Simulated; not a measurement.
# Pt4Sc2Sr4, a composed functional: a self-consistent calculation at fixed positions

Program: an electronic-structure code (development build), plane waves with its own PAW datasets. The cell is a known structure type with other elements put in, at an estimated volume. It was generated, and needn't be a real material.

## Input

Lengths are in Å, energies in eV and positions fractional. Keys for the starting density, mixing and convergence are left out.

```yaml
crystal:
  lattice:
    - [5.122075, 2.988043, 0.0]
    - [5.122075, -2.988043, 0.0]
    - [1.887366, 0.0, -8.065841]
  atoms:
    - { symbol: Pt, position: [0.27382, 0.99836, 0.99744] }
    - { symbol: Pt, position: [0.00164, 0.72618, 0.50256] }
    - { symbol: Pt, position: [0.72618, 0.00164, 0.00256] }
    - { symbol: Pt, position: [0.99836, 0.27382, 0.49744] }
    - { symbol: Sc, position: [0.1312, 0.8688, 0.75] }
    - { symbol: Sc, position: [0.8688, 0.1312, 0.25] }
    - { symbol: Sr, position: [0.49302, 0.21062, 0.64778] }
    - { symbol: Sr, position: [0.78938, 0.50698, 0.85222] }
    - { symbol: Sr, position: [0.50698, 0.78938, 0.35222] }
    - { symbol: Sr, position: [0.21062, 0.49302, 0.14778] }
kpoints:
  mp_grid: { grid: [4, 4, 3], shift: [0.5, 0.5, 0.0] }
magnetization:
  spin_polarized: false
scf:
  occupations: { method: fermi_dirac, width: 0.0374 }
  lower_state_search: "off"
hamiltonian:
  pseudopotentials: { kind: paw }
  xc: { exchange: r2scan, correlation: pbe }
basis:
  ecutwfc: 500
```

## Result

- Free energy: -68646.1972 eV per cell, -6864.6197 eV per atom (its zero depends on the PAW datasets)
- Energy extrapolated to zero smearing: -68646.1799 eV per cell
- Valence electrons: 134
- k-points at the start of the run: 16
- Spin: not polarised

Electrons near each atom are the smooth valence density's integral over a sphere (radii in Å: Pt 1.40, Sc 1.40, Sr 1.40). The spheres may overlap, only waves up to 11 Å⁻¹ are summed, and the values aren't ionic charges.

| Atom | Electrons |
|---|---|
| Pt 1 | 17.05 |
| Pt 2 | 17.05 |
| Pt 3 | 17.05 |
| Pt 4 | 17.05 |
| Sc 5 | 9.57 |
| Sc 6 | 9.57 |
| Sr 7 | 8.10 |
| Sr 8 | 8.10 |
| Sr 9 | 8.10 |
| Sr 10 | 8.10 |

Long-wave Fourier components of the smooth valence density, as its integral over the cell times exp(-iG·r), in electrons:

| h k l | d, Å | Re | Im |
|---|---|---|---|
| 0 1 0 | 5.126 | 26.7 | 0.00 |
| 1 0 0 | 5.126 | 26.7 | 0.00 |
| 1 1 0 | 4.987 | 0.83 | 0.00 |
| 0 1 1 | 4.576 | 20.6 | 0.00 |
| 1 0 1 | 4.576 | -20.6 | 0.00 |
| 0 1 -1 | 4.114 | 24.7 | 0.00 |
| 1 0 -1 | 4.114 | -24.7 | 0.00 |
| 0 0 2 | 4.033 | 32.0 | 0.00 |
| 1 1 2 | 3.557 | 2.76 | 0.00 |
| 1 0 2 | 3.367 | 4.10 | 0.00 |
| 0 1 2 | 3.367 | 4.10 | 0.00 |
| 0 1 -2 | 3.003 | 20.3 | 0.00 |
| 1 0 -2 | 3.003 | 20.3 | 0.00 |
| 1 -1 0 | 2.988 | -11.3 | 0.00 |

This state isn't known to be the ground state.
